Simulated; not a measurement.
# Cl2Sn, a composed functional: a self-consistent calculation at fixed positions

Program: an electronic-structure code (development build), plane waves with its own PAW datasets. The system is an isolated atom, molecule or cluster in a periodic box.

## Input

Lengths are in Å, energies in eV and positions fractional. Keys for the starting density, mixing and convergence are left out.

```yaml
crystal:
  lattice:
    - [12.079421, 0.0, 0.0]
    - [0.0, 14.315622, 0.0]
    - [0.0, 0.0, 12.788283]
  atoms:
    - { symbol: Cl, position: [0.53885994, 0.610893282, 0.502551028] }
    - { symbol: Sn, position: [0.46114006, 0.481320108, 0.564421205] }
    - { symbol: Cl, position: [0.537341205, 0.389106718, 0.435578795] }
kpoints:
  mp_grid: { grid: [1, 1, 1], shift: [0.0, 0.0, 0.0] }
magnetization:
  spin_polarized: false
scf:
  occupations: { method: cold, width: 0.0127 }
  lower_state_search: "off"
hamiltonian:
  pseudopotentials: { kind: paw }
  xc:
    exchange: { pbe: { weight: 1.0, kappa: 0.883, mu: 0.1205 } }
    correlation: pbesol
basis:
  ecutwfc: 420
```

## Result

- Free energy: -8069.9261 eV per cell, -2689.9754 eV per atom (its zero depends on the PAW datasets)
- Energy extrapolated to zero smearing: -8069.9261 eV per cell
- Valence electrons: 28
- k-points at the start of the run: 1
- Spin: not polarised

Electrons near each atom are the smooth valence density's integral over a sphere (radii in Å: Cl 1.28, Sn 1.40). The spheres may overlap, only waves up to 11 Å⁻¹ are summed, and the values aren't ionic charges.

| Atom | Electrons |
|---|---|
| Cl 1 | 6.27 |
| Sn 2 | 12.33 |
| Cl 3 | 6.23 |

Long-wave Fourier components of the smooth valence density, as its integral over the cell times exp(-iG·r), in electrons:

| h k l | d, Å | Re | Im |
|---|---|---|---|
| 0 1 0 | 14.316 | -23.8 | -1.58 |
| 0 0 1 | 12.788 | -25.3 | 2.58 |
| 1 0 0 | 12.079 | -26.0 | 0.06 |
| 0 1 1 | 9.537 | 20.3 | -2.01 |
| 0 1 -1 | 9.537 | 22.7 | 4.13 |
| 1 1 0 | 9.232 | 21.8 | 2.13 |
| 1 -1 0 | 9.232 | 22.6 | -0.82 |
| 1 0 1 | 8.781 | 25.4 | -2.61 |
| 1 0 -1 | 8.781 | 21.7 | 2.23 |
| 1 1 1 | 7.485 | -20.1 | 0.86 |
| 1 1 -1 | 7.485 | -19.0 | -3.81 |
| 1 -1 1 | 7.485 | -23.2 | 3.93 |
| 1 -1 -1 | 7.485 | -17.7 | -2.89 |
| 0 2 0 | 7.158 | 14.1 | 2.86 |

This state isn't known to be the ground state.
